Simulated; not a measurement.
# LuRh, PBE with spin-orbit coupling: a self-consistent calculation at fixed positions

Program: an electronic-structure code (development build), plane waves with its own PAW datasets. The cell matches entry 2310896 of the Crystallography Open Database, at 0.977 times its volume per atom.

## Input

Lengths are in Å, energies in eV and positions fractional. Keys for the starting density, mixing and convergence are left out.

```yaml
crystal:
  lattice:
    - [3.30609058, 0.0, 0.0]
    - [0.0, 3.30609058, 0.0]
    - [0.0, 0.0, 3.30609058]
  atoms:
    - { symbol: Lu, position: [0.0, 0.0, 0.0] }
    - { symbol: Rh, position: [0.5, 0.5, 0.5], spin: 1, spin_axis: [0.0, 0.0, 1.0] }
kpoints:
  mp_grid: { grid: [5, 5, 5], shift: [0.0, 0.0, 0.0] }
magnetization:
  noncollinear: true
  spin_orbit: true
scf:
  occupations: { method: fermi_dirac }
hamiltonian:
  pseudopotentials: { kind: paw_fr }
  xc: pbe
basis:
  ecutwfc: 420
```

## Result

- Free energy: -21156.2409 eV per cell, -10578.1204 eV per atom (its zero depends on the PAW datasets)
- Energy extrapolated to zero smearing: -21156.2391 eV per cell
- Valence electrons: 42
- k-points at the start of the run: 18
- Spin: spinor wavefunctions, with every site's spin moment under 0.01 μB

Electrons near each atom are the smooth valence density's integral over a sphere (radii in Å: Lu 1.40, Rh 1.40). The spheres may overlap, only waves up to 11 Å⁻¹ are summed, and the values aren't ionic charges.

| Atom | Electrons |
|---|---|
| Lu 1 | 23.09 |
| Rh 2 | 16.32 |

Long-wave Fourier components of the smooth valence density, as its integral over the cell times exp(-iG·r), in electrons:

| h k l | d, Å | Re | Im |
|---|---|---|---|
| 0 0 1 | 3.306 | 6.55 | 0.00 |
| 0 1 0 | 3.306 | 6.55 | 0.00 |
| 1 0 0 | 3.306 | 6.55 | 0.00 |
| 0 1 1 | 2.338 | 22.7 | 0.00 |
| 0 1 -1 | 2.338 | 22.7 | 0.00 |
| 1 0 1 | 2.338 | 22.7 | 0.00 |
| 1 0 -1 | 2.338 | 22.7 | 0.00 |
| 1 1 0 | 2.338 | 22.7 | 0.00 |
| 1 -1 0 | 2.338 | 22.7 | 0.00 |
| 1 1 1 | 1.909 | 5.84 | 0.00 |
| 1 1 -1 | 1.909 | 5.84 | 0.00 |
| 1 -1 1 | 1.909 | 5.84 | 0.00 |
| 1 -1 -1 | 1.909 | 5.84 | 0.00 |
| 0 0 2 | 1.653 | 14.6 | 0.00 |

This state isn't known to be the ground state.
